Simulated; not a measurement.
# SiCa2N2Tl2Cd2Cl2S4, a composed functional: a self-consistent calculation at fixed positions

Program: an electronic-structure code (development build), plane waves with its own PAW datasets. The cell is a stack of two films. It was generated, and needn't be a real material.

## Input

Lengths are in Å, energies in eV and positions fractional. Keys for the starting density, mixing and convergence are left out.

```yaml
crystal:
  lattice:
    - [3.913115, 0.04473, -0.009448]
    - [2.032369, 6.5522, -0.053989]
    - [-0.034692, -0.10673, 14.107292]
  atoms:
    - { symbol: Si, position: [0.487166, 0.581395, 0.192891] }
    - { symbol: Ca, position: [0.767265, 0.947325, 0.098902] }
    - { symbol: Ca, position: [0.07645, 0.369544, 0.02636] }
    - { symbol: "N", position: [0.580246, 0.312968, 0.151231] }
    - { symbol: "N", position: [0.329409, 0.870661, 0.219129] }
    - { symbol: Tl, position: [0.185678, 0.689791, 0.524188] }
    - { symbol: Tl, position: [0.699416, 0.581267, 0.791388] }
    - { symbol: Cd, position: [0.428008, 0.145291, 0.65195] }
    - { symbol: Cd, position: [0.453337, 0.122946, 0.298714] }
    - { symbol: Cl, position: [0.814744, 0.420953, 0.355454] }
    - { symbol: Cl, position: [0.054433, 0.88899, 0.947772] }
    - { symbol: S, position: [0.521573, 0.989437, 0.484793] }
    - { symbol: S, position: [0.324817, 0.298991, 0.82222] }
    - { symbol: S, position: [0.11379, 0.847073, 0.700906] }
    - { symbol: S, position: [0.860201, 0.40153, 0.625141] }
kpoints:
  mp_grid: { grid: [5, 3, 2], shift: [0.0, 0.5, 0.5] }
magnetization:
  spin_polarized: false
scf:
  occupations: { method: fermi_dirac }
  lower_state_search: "off"
hamiltonian:
  pseudopotentials: { kind: paw }
  xc: { exchange: slater, correlation: pbe }
basis:
  ecutwfc: 420
```

## Result

- Free energy: -48526.5334 eV per cell, -3235.1022 eV per atom (its zero depends on the PAW datasets)
- Energy extrapolated to zero smearing: -48526.4298 eV per cell
- Valence electrons: 138
- k-points at the start of the run: 15
- Spin: not polarised

Electrons near each atom are the smooth valence density's integral over a sphere (radii in Å: Si 1.40, Ca 1.40, N 1.02, Tl 1.40, Cd 1.40, Cl 1.28, S 1.32). The spheres may overlap, only waves up to 11 Å⁻¹ are summed, and the values aren't ionic charges.

| Atom | Electrons |
|---|---|
| Si 1 | 3.44 |
| Ca 2 | 8.59 |
| Ca 3 | 8.32 |
| N 4 | 4.62 |
| N 5 | 4.56 |
| Tl 6 | 11.13 |
| Tl 7 | 11.21 |
| Cd 8 | 18.77 |
| Cd 9 | 18.56 |
| Cl 10 | 6.04 |
| Cl 11 | 6.14 |
| S 12 | 5.06 |
| S 13 | 5.10 |
| S 14 | 5.07 |
| S 15 | 5.18 |

Long-wave Fourier components of the smooth valence density, as its integral over the cell times exp(-iG·r), in electrons:

| h k l | d, Å | Re | Im |
|---|---|---|---|
| 0 0 1 | 14.106 | -10.9 | 2.95 |
| 0 0 2 | 7.053 | -16.4 | -17.1 |
| 0 1 0 | 6.528 | 13.1 | -16.3 |
| 0 1 -1 | 5.959 | 1.19 | 14.4 |
| 0 1 1 | 5.891 | -11.3 | -10.3 |
| 0 1 -2 | 4.827 | -1.36 | 24.3 |
| 0 1 2 | 4.755 | -8.76 | 5.56 |
| 0 0 3 | 4.702 | 15.2 | 5.39 |
| 0 1 -3 | 3.843 | 12.2 | -42.0 |
| 0 1 3 | 3.788 | 21.2 | -18.1 |
| 1 1 0 | 3.772 | -22.8 | 11.0 |
| 1 0 0 | 3.724 | -22.0 | -8.55 |
| 1 1 -1 | 3.652 | 1.42 | -3.18 |
| 1 1 1 | 3.636 | 10.9 | -2.96 |

This state isn't known to be the ground state.
